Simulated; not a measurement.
# Ag6K2Se4, PBE: a self-consistent calculation at fixed positions

Program: an electronic-structure code (development build), plane waves with its own PAW datasets. The cell is disordered. It was generated, and needn't be a real material.

## Input

Lengths are in Å, energies in eV and positions fractional. Keys for the starting density, mixing and convergence are left out.

```yaml
crystal:
  lattice:
    - [7.108722, -1.149741, 2.018509]
    - [-0.580857, 6.101032, 0.089986]
    - [1.642708, 0.74361, 8.207838]
  atoms:
    - { symbol: Ag, position: [0.149879, 0.195913, 0.71937] }
    - { symbol: Ag, position: [0.326904, 0.5212, 0.215476] }
    - { symbol: K, position: [0.837889, 0.761775, 0.085488] }
    - { symbol: K, position: [0.668431, 0.281646, 0.856163] }
    - { symbol: Ag, position: [0.144651, 0.65541, 0.573946] }
    - { symbol: Ag, position: [0.428665, 0.099708, 0.310055] }
    - { symbol: Se, position: [0.106342, 0.408036, 0.01639] }
    - { symbol: Se, position: [0.041649, 0.08177, 0.285033] }
    - { symbol: Se, position: [0.523243, 0.56698, 0.51048] }
    - { symbol: Se, position: [0.859117, 0.412883, 0.380095] }
    - { symbol: Ag, position: [0.344899, 0.852665, 0.792391] }
    - { symbol: Ag, position: [0.780671, 0.82814, 0.646402] }
kpoints:
  mp_grid: { grid: [3, 3, 3], shift: [0.0, 0.0, 0.0] }
magnetization:
  spin_polarized: false
scf:
  occupations: { method: fermi_dirac }
  lower_state_search: "off"
hamiltonian:
  pseudopotentials: { kind: paw }
  xc: pbe
basis:
  ecutwfc: 420
```

## Result

- Free energy: -70493.5080 eV per cell, -5874.4590 eV per atom (its zero depends on the PAW datasets)
- Energy extrapolated to zero smearing: -70493.4239 eV per cell
- Valence electrons: 196
- k-points at the start of the run: 14
- Spin: not polarised

Electrons near each atom are the smooth valence density's integral over a sphere (radii in Å: Ag 1.40, K 1.40, Se 1.40). The spheres may overlap, only waves up to 11 Å⁻¹ are summed, and the values aren't ionic charges.

| Atom | Electrons |
|---|---|
| Ag 1 | 17.87 |
| Ag 2 | 17.88 |
| K 3 | 7.88 |
| K 4 | 7.83 |
| Ag 5 | 17.89 |
| Ag 6 | 17.82 |
| Se 7 | 14.85 |
| Se 8 | 14.83 |
| Se 9 | 14.82 |
| Se 10 | 14.80 |
| Ag 11 | 17.89 |
| Ag 12 | 17.89 |

Long-wave Fourier components of the smooth valence density, as its integral over the cell times exp(-iG·r), in electrons:

| h k l | d, Å | Re | Im |
|---|---|---|---|
| 0 0 1 | 7.386 | -30.4 | -0.44 |
| 1 0 1 | 6.625 | 4.49 | -5.43 |
| 1 0 0 | 6.405 | 11.4 | -33.9 |
| 0 1 0 | 5.812 | -14.4 | 2.62 |
| 1 -1 0 | 5.167 | 6.72 | 16.4 |
| 0 1 1 | 5.136 | -22.1 | 0.64 |
| 1 -1 1 | 4.667 | -9.15 | 8.06 |
| 1 0 2 | 4.157 | 4.07 | 9.69 |
| 0 1 -1 | 4.154 | 26.9 | -28.6 |
| 1 1 1 | 4.121 | -1.69 | 1.33 |
| 1 0 -1 | 3.996 | 4.97 | -11.0 |
| 1 -1 -1 | 3.902 | -4.34 | 13.9 |
| 1 1 0 | 3.766 | -10.0 | -9.26 |
| 0 0 2 | 3.693 | -29.2 | -5.82 |

This state isn't known to be the ground state.
